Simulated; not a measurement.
# Rb2H6, revPBE: a self-consistent calculation at fixed positions

Program: an electronic-structure code (development build), plane waves with its own PAW datasets. The cell is a known structure type with other elements put in, at an estimated volume, with no exact symmetry. It was generated, and needn't be a real material.

## Input

Lengths are in Å, energies in eV and positions fractional. Keys for the starting density, mixing and convergence are left out.

```yaml
crystal:
  lattice:
    - [2.74551521, 4.77046288, 0.02536761]
    - [-2.82987726, 4.81916885, -0.05806395]
    - [0.10202333, -3.21326501, 4.90028571]
  atoms:
    - { symbol: Rb, position: [0.992998, 0.002804, 0.994645] }
    - { symbol: Rb, position: [0.498017, 0.498199, 0.486419] }
    - { symbol: H, position: [0.863438, 0.61618, 0.740373] }
    - { symbol: H, position: [0.268691, 0.871075, 0.747793] }
    - { symbol: H, position: [0.60698, 0.253744, 0.750164] }
    - { symbol: H, position: [0.110342, 0.382648, 0.239716] }
    - { symbol: H, position: [0.743296, 0.103671, 0.211854] }
    - { symbol: H, position: [0.361903, 0.764001, 0.252858] }
kpoints:
  mp_grid: { grid: [4, 4, 4], shift: [0.0, 0.5, 0.5] }
magnetization:
  spin_polarized: false
scf:
  occupations: { method: fermi_dirac }
  lower_state_search: "off"
hamiltonian:
  pseudopotentials: { kind: paw }
  xc: revpbe
basis:
  ecutwfc: 420
```

## Result

- Free energy: -6627.4815 eV per cell, -828.4352 eV per atom (its zero depends on the PAW datasets)
- Energy extrapolated to zero smearing: -6627.4237 eV per cell
- Valence electrons: 24
- k-points at the start of the run: 32
- Spin: not polarised

Electrons near each atom are the smooth valence density's integral over a sphere (radii in Å: Rb 1.40, H 0.66). The spheres may overlap, only waves up to 11 Å⁻¹ are summed, and the values aren't ionic charges.

| Atom | Electrons |
|---|---|
| Rb 1 | 7.64 |
| Rb 2 | 7.63 |
| H 3 | 0.58 |
| H 4 | 0.57 |
| H 5 | 0.57 |
| H 6 | 0.58 |
| H 7 | 0.58 |
| H 8 | 0.58 |

Long-wave Fourier components of the smooth valence density, as its integral over the cell times exp(-iG·r), in electrons:

| h k l | d, Å | Re | Im |
|---|---|---|---|
| 0 0 1 | 4.888 | 0.23 | -0.29 |
| 1 0 0 | 4.577 | -0.18 | 0.16 |
| 0 1 0 | 4.569 | 0.05 | -0.08 |
| 1 1 -1 | 4.566 | -0.03 | 0.49 |
| 0 1 -1 | 4.104 | 12.0 | -0.76 |
| 1 1 0 | 4.001 | 11.6 | 0.23 |
| 1 0 -1 | 3.965 | 11.8 | 0.06 |
| 1 0 1 | 2.942 | 7.51 | 0.61 |
| 1 1 -2 | 2.921 | 7.37 | -0.66 |
| 0 1 1 | 2.885 | 7.54 | 0.16 |
| 1 2 -1 | 2.793 | 5.69 | -0.28 |
| 1 -1 0 | 2.786 | 5.49 | 0.18 |
| 2 1 -1 | 2.752 | 5.49 | -0.07 |
| 0 1 -2 | 2.543 | 0.22 | 0.24 |

This state isn't known to be the ground state.
